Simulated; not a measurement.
# Ca2Ti2Si2O10, LDA +U: a self-consistent calculation at fixed positions

Program: an electronic-structure code (development build), plane waves with its own PAW datasets. The cell matches entry 9001330 of the Crystallography Open Database, at 1.008 times its volume per atom.

## Input

Lengths are in Å, energies in eV and positions fractional. Keys for the starting density, mixing and convergence are left out.

```yaml
crystal:
  lattice:
    - [3.27368586, 4.35004168, 0.0]
    - [3.27368586, -4.35004168, 0.0]
    - [2.86415929, 0.0, -6.4603007]
  atoms:
    - { symbol: Ca, position: [0.1669, 0.8331, 0.25] }
    - { symbol: Ca, position: [0.8331, 0.1669, 0.75] }
    - { symbol: Ti, position: [0.5, 0.5, 0.0] }
    - { symbol: Ti, position: [0.5, 0.5, 0.5] }
    - { symbol: Si, position: [0.1835, 0.8165, 0.75] }
    - { symbol: Si, position: [0.8165, 0.1835, 0.25] }
    - { symbol: O, position: [0.5725, 0.4275, 0.75] }
    - { symbol: O, position: [0.4275, 0.5725, 0.25] }
    - { symbol: O, position: [0.2545, 0.1209, 0.5885] }
    - { symbol: O, position: [0.8791, 0.7455, 0.9115] }
    - { symbol: O, position: [0.7455, 0.8791, 0.4115] }
    - { symbol: O, position: [0.1209, 0.2545, 0.0885] }
    - { symbol: O, position: [0.3938, 0.813, 0.8814] }
    - { symbol: O, position: [0.187, 0.6062, 0.6186] }
    - { symbol: O, position: [0.6062, 0.187, 0.1186] }
    - { symbol: O, position: [0.813, 0.3938, 0.3814] }
kpoints:
  mp_grid: { grid: [4, 4, 3], shift: [0.0, 0.0, 0.0] }
magnetization:
  spin_polarized: false
scf:
  occupations: { method: gaussian, width: 0.042 }
hamiltonian:
  pseudopotentials: { kind: paw }
  xc: lda
  hubbard:
    projectors: all-electron-ortho-atomic
    sites: [{ species: Ti, l: d, u: 7.74, j: 0.9 }]
basis:
  ecutwfc: 420
```

## Result

- Free energy: -15229.8759 eV per cell, -951.8672 eV per atom (its zero depends on the PAW datasets)
- Energy extrapolated to zero smearing: -15229.8759 eV per cell
- Valence electrons: 112
- k-points at the start of the run: 17
- Spin: not polarised

Electrons near each atom are the smooth valence density's integral over a sphere (radii in Å: Ca 1.40, Ti 1.40, Si 1.40, O 0.95). The spheres may overlap, only waves up to 11 Å⁻¹ are summed, and the values aren't ionic charges.

| Atom | Electrons |
|---|---|
| Ca 1 | 8.57 |
| Ca 2 | 8.57 |
| Ti 3 | 11.93 |
| Ti 4 | 11.93 |
| Si 5 | 7.02 |
| Si 6 | 7.02 |
| O 7 | 5.80 |
| O 8 | 5.80 |
| O 9 | 5.84 |
| O 10 | 5.84 |
| O 11 | 5.84 |
| O 12 | 5.84 |
| O 13 | 5.84 |
| O 14 | 5.84 |
| O 15 | 5.84 |
| O 16 | 5.84 |

Eigenvalues of the Hubbard occupation matrices (for one spin):

- Ti 3 3d: 0.11 0.14 0.16 0.27 0.32
- Ti 4 3d: 0.11 0.14 0.16 0.27 0.32

Long-wave Fourier components of the smooth valence density, as its integral over the cell times exp(-iG·r), in electrons:

| h k l | d, Å | Re | Im |
|---|---|---|---|
| 0 1 0 | 4.931 | -15.9 | 0.00 |
| 1 0 0 | 4.931 | -15.9 | 0.00 |
| 0 1 1 | 4.761 | 3.17 | 0.00 |
| 1 0 1 | 4.761 | -3.17 | 0.00 |
| 1 -1 0 | 4.350 | 10.1 | 0.00 |
| 1 -1 1 | 3.608 | 0.22 | 0.00 |
| 1 -1 -1 | 3.608 | -0.22 | 0.00 |
| 0 1 -1 | 3.409 | 1.17 | 0.00 |
| 1 0 -1 | 3.409 | -1.17 | 0.00 |
| 1 0 2 | 3.244 | -27.8 | 0.00 |
| 0 1 2 | 3.244 | -27.8 | 0.00 |
| 0 0 2 | 3.230 | 0.87 | 0.00 |
| 1 1 0 | 2.993 | 28.2 | 0.00 |
| 1 1 2 | 2.844 | -7.16 | 0.00 |

This state isn't known to be the ground state.
